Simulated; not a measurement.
# TeTh, PBEsol: a self-consistent calculation at fixed positions

Program: an electronic-structure code (development build), plane waves with its own PAW datasets. The cell is a known structure type with other elements put in, at an estimated volume, with no exact symmetry. It was generated, and needn't be a real material.

## Input

Lengths are in Å, energies in eV and positions fractional. Keys for the starting density, mixing and convergence are left out.

```yaml
crystal:
  lattice:
    - [-0.0026547, 3.13934194, 3.18602685]
    - [3.16090366, 0.04935779, 3.13401437]
    - [3.17139623, 3.09782203, 0.03886623]
  atoms:
    - { symbol: Te, position: [0.487887, 0.500338, 0.483158] }
    - { symbol: Th, position: [0.986412, 0.990011, 0.014718] }
kpoints:
  mp_grid: { grid: [5, 5, 5], shift: [0.5, 0.0, 0.0] }
magnetization:
  spin_polarized: false
scf:
  occupations: { method: fermi_dirac }
  lower_state_search: "off"
hamiltonian:
  pseudopotentials: { kind: paw }
  xc: pbesol
basis:
  ecutwfc: 420
```

## Result

- Free energy: -19959.6740 eV per cell, -9979.8370 eV per atom (its zero depends on the PAW datasets)
- Energy extrapolated to zero smearing: -19959.6402 eV per cell
- Valence electrons: 28
- k-points at the start of the run: 63
- Spin: not polarised

Electrons near each atom are the smooth valence density's integral over a sphere (radii in Å: Te 1.40, Th 1.40). The spheres may overlap, only waves up to 11 Å⁻¹ are summed, and the values aren't ionic charges.

| Atom | Electrons |
|---|---|
| Te 1 | 14.35 |
| Th 2 | 8.58 |

Long-wave Fourier components of the smooth valence density, as its integral over the cell times exp(-iG·r), in electrons:

| h k l | d, Å | Re | Im |
|---|---|---|---|
| 1 0 0 | 3.655 | -5.58 | -0.38 |
| 1 1 1 | 3.652 | -5.42 | -1.68 |
| 0 0 1 | 3.590 | -5.56 | -1.65 |
| 0 1 0 | 3.575 | -5.62 | 0.36 |
| 0 1 1 | 3.167 | 14.0 | 0.88 |
| 1 1 0 | 3.140 | 13.8 | 1.33 |
| 1 0 1 | 3.093 | 13.4 | 1.70 |
| 2 1 1 | 2.236 | 8.38 | 1.99 |
| 1 0 -1 | 2.235 | 8.61 | 0.10 |
| 1 2 1 | 2.225 | 8.46 | 1.42 |
| 1 1 2 | 2.216 | 8.22 | 1.87 |
| 1 -1 0 | 2.210 | 8.44 | 0.57 |
| 0 1 -1 | 2.172 | 8.15 | -0.48 |
| 1 -1 -1 | 1.910 | -4.74 | 0.23 |

This state isn't known to be the ground state.
